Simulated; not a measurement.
# GaHSnBa, PBEsol: a self-consistent calculation at fixed positions

Program: an electronic-structure code (development build), plane waves with its own PAW datasets. The cell is disordered. It was generated, and needn't be a real material.

## Input

Lengths are in Å, energies in eV and positions fractional. Keys for the starting density, mixing and convergence are left out.

```yaml
crystal:
  lattice:
    - [4.628611, -0.252226, 0.548803]
    - [0.177665, 4.746662, -0.599099]
    - [-0.059908, 0.684644, 4.844357]
  atoms:
    - { symbol: Ga, position: [0.502458, 0.605362, 0.654439] }
    - { symbol: H, position: [0.567607, 0.075134, 0.846984] }
    - { symbol: Sn, position: [0.128406, 0.057864, 0.618429] }
    - { symbol: Ba, position: [0.967062, 0.539064, 0.127169] }
kpoints:
  mp_grid: { grid: [4, 4, 4], shift: [0.5, 0.5, 0.0] }
magnetization:
  spin_polarized: false
scf:
  occupations: { method: fermi_dirac }
  lower_state_search: "off"
hamiltonian:
  pseudopotentials: { kind: paw }
  xc: pbesol
basis:
  ecutwfc: 420
```

## Result

- Free energy: -15570.8007 eV per cell, -3892.7002 eV per atom (its zero depends on the PAW datasets)
- Energy extrapolated to zero smearing: -15570.7557 eV per cell
- Valence electrons: 38
- k-points at the start of the run: 32
- Spin: not polarised

Electrons near each atom are the smooth valence density's integral over a sphere (radii in Å: Ga 1.40, H 0.66, Sn 1.40, Ba 1.40). The spheres may overlap, only waves up to 11 Å⁻¹ are summed, and the values aren't ionic charges.

| Atom | Electrons |
|---|---|
| Ga 1 | 11.80 |
| H 2 | 0.49 |
| Sn 3 | 12.17 |
| Ba 4 | 7.40 |

Long-wave Fourier components of the smooth valence density, as its integral over the cell times exp(-iG·r), in electrons:

| h k l | d, Å | Re | Im |
|---|---|---|---|
| 0 0 1 | 4.869 | -9.54 | 12.9 |
| 0 1 0 | 4.785 | -3.67 | 3.98 |
| 1 0 0 | 4.643 | 1.77 | -6.10 |
| 1 0 1 | 3.537 | 8.18 | -1.74 |
| 0 1 1 | 3.443 | -6.09 | 2.37 |
| 1 -1 0 | 3.389 | 11.3 | 0.06 |
| 0 1 -1 | 3.383 | -2.50 | -3.26 |
| 1 1 0 | 3.279 | 6.33 | -13.3 |
| 1 0 -1 | 3.208 | -1.22 | 12.0 |
| 1 -1 1 | 2.861 | -14.5 | 10.5 |
| 1 1 1 | 2.827 | 0.61 | 18.2 |
| 1 -1 -1 | 2.708 | -7.86 | -12.9 |
| 1 1 -1 | 2.623 | -16.2 | -0.74 |
| 0 0 2 | 2.435 | -2.56 | -15.6 |

This state isn't known to be the ground state.
